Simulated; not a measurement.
# Ge2Zn2P4, r2SCAN: a self-consistent calculation at fixed positions

Program: an electronic-structure code (development build), plane waves with its own PAW datasets. The cell matches entry 2310649 of the Crystallography Open Database, at 1.035 times its volume per atom.

## Input

Lengths are in Å, energies in eV and positions fractional. Keys for the starting density, mixing and convergence are left out.

```yaml
crystal:
  lattice:
    - [0.0, 5.522212, 0.0]
    - [5.522212, 0.0, 0.0]
    - [2.761106, 2.761106, -5.4413]
  atoms:
    - { symbol: Ge, position: [0.5, 0.5, 0.0] }
    - { symbol: Ge, position: [0.25, 0.75, 0.5] }
    - { symbol: Zn, position: [0.0, 0.0, 0.0] }
    - { symbol: Zn, position: [0.75, 0.25, 0.5] }
    - { symbol: P, position: [0.375, 0.389, 0.75] }
    - { symbol: P, position: [0.611, 0.125, 0.25] }
    - { symbol: P, position: [0.875, 0.861, 0.75] }
    - { symbol: P, position: [0.139, 0.625, 0.25] }
kpoints:
  mp_grid: { grid: [4, 4, 4], shift: [0.0, 0.0, 0.0] }
magnetization:
  spin_polarized: false
scf:
  occupations: { method: fermi_dirac, width: 0.0238 }
  lower_state_search: "off"
hamiltonian:
  pseudopotentials: { kind: paw }
  xc: r2scan
basis:
  ecutwfc: 500
```

## Result

- Free energy: -18296.0021 eV per cell, -2287.0003 eV per atom (its zero depends on the PAW datasets)
- Energy extrapolated to zero smearing: -18296.0021 eV per cell
- Valence electrons: 72
- k-points at the start of the run: 13
- Spin: not polarised

Electrons near each atom are the smooth valence density's integral over a sphere (radii in Å: Ge 1.40, Zn 1.40, P 1.39). The spheres may overlap, only waves up to 11 Å⁻¹ are summed, and the values aren't ionic charges.

| Atom | Electrons |
|---|---|
| Ge 1 | 13.22 |
| Ge 2 | 13.22 |
| Zn 3 | 11.40 |
| Zn 4 | 11.40 |
| P 5 | 4.63 |
| P 6 | 4.63 |
| P 7 | 4.63 |
| P 8 | 4.63 |

Long-wave Fourier components of the smooth valence density, as its integral over the cell times exp(-iG·r), in electrons:

| h k l | d, Å | Re | Im |
|---|---|---|---|
| 0 1 0 | 4.925 | -1.94 | 1.94 |
| 0 1 1 | 4.925 | -1.94 | -1.94 |
| 1 0 0 | 4.925 | -1.94 | -1.94 |
| 1 0 1 | 4.925 | -1.94 | 1.94 |
| 1 1 0 | 3.172 | 37.2 | 8.06 |
| 1 1 2 | 3.172 | 37.2 | -8.06 |
| 1 -1 1 | 3.172 | 37.2 | 8.06 |
| 1 -1 -1 | 3.172 | 37.2 | -8.06 |
| 0 1 2 | 3.032 | -0.91 | 0.91 |
| 0 1 -1 | 3.032 | -0.91 | -0.91 |
| 1 0 2 | 3.032 | -0.91 | -0.91 |
| 1 0 -1 | 3.032 | -0.91 | 0.91 |
| 0 2 1 | 2.761 | 28.7 | 0.00 |
| 2 0 1 | 2.761 | 28.7 | 0.00 |

This state isn't known to be the ground state.
